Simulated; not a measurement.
# Cl8Pd2Ag4, r2SCAN: a self-consistent calculation at fixed positions

Program: an electronic-structure code (development build), plane waves with its own PAW datasets. The cell is strained, with displaced atoms. It was generated, and needn't be a real material.

## Input

Lengths are in Å, energies in eV and positions fractional. Keys for the starting density, mixing and convergence are left out.

```yaml
crystal:
  lattice:
    - [5.020497, 3.850653, -0.123906]
    - [5.070875, -3.913778, -0.06485]
    - [0.151147, 0.059254, -7.909016]
  atoms:
    - { symbol: Cl, position: [0.774755, 0.766779, 0.003086] }
    - { symbol: Cl, position: [0.731448, 0.72393, 0.500636] }
    - { symbol: Cl, position: [0.232987, 0.22817, 0.999774] }
    - { symbol: Cl, position: [0.271229, 0.259571, 0.496739] }
    - { symbol: Pd, position: [0.999013, 0.007698, 0.000333] }
    - { symbol: Pd, position: [0.495552, 0.501501, 0.501325] }
    - { symbol: Ag, position: [0.974238, 0.531887, 0.747747] }
    - { symbol: Ag, position: [0.523115, 0.972021, 0.246745] }
    - { symbol: Ag, position: [0.021578, 0.474652, 0.249876] }
    - { symbol: Ag, position: [0.475261, 0.011595, 0.751974] }
    - { symbol: Cl, position: [0.812175, 0.186681, 0.786005] }
    - { symbol: Cl, position: [0.689224, 0.316383, 0.301264] }
    - { symbol: Cl, position: [0.188692, 0.821209, 0.205868] }
    - { symbol: Cl, position: [0.310683, 0.683781, 0.703654] }
kpoints:
  mp_grid: { grid: [3, 3, 3], shift: [0.0, 0.5, 0.0] }
magnetization:
  spin_polarized: false
scf:
  occupations: { method: fermi_dirac }
  lower_state_search: "off"
hamiltonian:
  pseudopotentials: { kind: paw }
  xc: r2scan
basis:
  ecutwfc: 500
```

## Result

- Free energy: -53063.7823 eV per cell, -3790.2702 eV per atom (its zero depends on the PAW datasets)
- Energy extrapolated to zero smearing: -53063.7815 eV per cell
- Valence electrons: 168
- k-points at the start of the run: 14
- Spin: not polarised

Electrons near each atom are the smooth valence density's integral over a sphere (radii in Å: Cl 1.28, Pd 1.40, Ag 1.40). The spheres may overlap, only waves up to 11 Å⁻¹ are summed, and the values aren't ionic charges.

| Atom | Electrons |
|---|---|
| Cl 1 | 6.28 |
| Cl 2 | 6.28 |
| Cl 3 | 6.29 |
| Cl 4 | 6.25 |
| Pd 5 | 17.55 |
| Pd 6 | 17.71 |
| Ag 7 | 17.93 |
| Ag 8 | 17.92 |
| Ag 9 | 17.92 |
| Ag 10 | 17.91 |
| Cl 11 | 6.31 |
| Cl 12 | 6.39 |
| Cl 13 | 6.34 |
| Cl 14 | 6.42 |

Long-wave Fourier components of the smooth valence density, as its integral over the cell times exp(-iG·r), in electrons:

| h k l | d, Å | Re | Im |
|---|---|---|---|
| 0 0 1 | 7.904 | -0.33 | 0.03 |
| 0 1 0 | 6.191 | 0.41 | 1.62 |
| 1 0 0 | 6.113 | 0.17 | -0.12 |
| 1 1 0 | 5.043 | -33.5 | -2.63 |
| 1 0 1 | 4.920 | 34.1 | -0.11 |
| 0 1 1 | 4.900 | 33.9 | -0.47 |
| 0 1 -1 | 4.848 | 37.1 | -0.36 |
| 1 0 -1 | 4.755 | 33.8 | 0.21 |
| 1 1 1 | 4.326 | -1.59 | -0.03 |
| 1 1 -1 | 4.180 | -0.02 | -0.89 |
| 0 0 2 | 3.952 | -28.9 | -1.16 |
| 1 -1 0 | 3.882 | -23.3 | 0.55 |
| 1 -1 1 | 3.506 | 4.96 | 0.11 |
| 1 -1 -1 | 3.463 | -4.90 | 0.71 |

This state isn't known to be the ground state.
